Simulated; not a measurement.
# ErGa4Ti2, PBE: a self-consistent calculation at fixed positions

Program: an electronic-structure code (development build), plane waves with its own PAW datasets. The cell is a crystal's, with a point defect. It was generated, and needn't be a real material.

## Input

Lengths are in Å, energies in eV and positions fractional. Keys for the starting density, mixing and convergence are left out.

```yaml
crystal:
  lattice:
    - [-0.0699, -0.007117, 5.457665]
    - [3.324463, -3.356423, 2.690347]
    - [3.385138, 3.347197, -2.776042]
  atoms:
    - { symbol: Er, position: [0.289848, 0.017815, 0.617743] }
    - { symbol: Ga, position: [0.305268, 0.390568, 0.978991] }
    - { symbol: Ga, position: [0.71392, 0.992859, 0.403992] }
    - { symbol: Ga, position: [0.726837, 0.640349, 0.03447] }
    - { symbol: Ti, position: [0.74285, 0.51398, 0.499361] }
    - { symbol: Ti, position: [0.31541, 0.48963, 0.500643] }
    - { symbol: Ga, position: [0.018843, 0.987323, 0.006009] }
kpoints:
  mp_grid: { grid: [4, 4, 4], shift: [0.5, 0.0, 0.0] }
magnetization:
  spin_polarized: false
scf:
  occupations: { method: fermi_dirac }
  lower_state_search: "off"
hamiltonian:
  pseudopotentials: { kind: paw }
  xc: pbe
basis:
  ecutwfc: 420
```

## Result

- Free energy: -32216.5571 eV per cell, -4602.3653 eV per atom (its zero depends on the PAW datasets)
- Energy extrapolated to zero smearing: -32216.2858 eV per cell
- Valence electrons: 98
- k-points at the start of the run: 32
- Spin: not polarised

Electrons near each atom are the smooth valence density's integral over a sphere (radii in Å: Er 1.40, Ga 1.40, Ti 1.40). The spheres may overlap, only waves up to 11 Å⁻¹ are summed, and the values aren't ionic charges.

| Atom | Electrons |
|---|---|
| Er 1 | 20.49 |
| Ga 2 | 12.25 |
| Ga 3 | 12.31 |
| Ga 4 | 12.23 |
| Ti 5 | 11.09 |
| Ti 6 | 11.08 |
| Ga 7 | 11.81 |

Long-wave Fourier components of the smooth valence density, as its integral over the cell times exp(-iG·r), in electrons:

| h k l | d, Å | Re | Im |
|---|---|---|---|
| 0 1 0 | 4.746 | 5.37 | 1.05 |
| 0 0 1 | 4.732 | -9.12 | 4.70 |
| 1 0 -1 | 4.287 | -6.22 | 4.47 |
| 1 1 -1 | 4.236 | -9.43 | 7.90 |
| 1 0 0 | 4.224 | -5.44 | -6.55 |
| 1 1 0 | 4.181 | -6.39 | -4.88 |
| 0 1 1 | 3.354 | -3.42 | 7.64 |
| 0 1 -1 | 3.348 | -11.2 | -2.22 |
| 2 1 -1 | 2.728 | 35.6 | 0.03 |
| 1 -1 -1 | 2.655 | 9.36 | 3.14 |
| 1 0 -2 | 2.653 | 15.7 | 0.68 |
| 1 1 -2 | 2.639 | 25.9 | -0.48 |
| 1 -1 0 | 2.638 | 23.3 | -7.14 |
| 1 2 -1 | 2.618 | 18.3 | 1.29 |

This state isn't known to be the ground state.
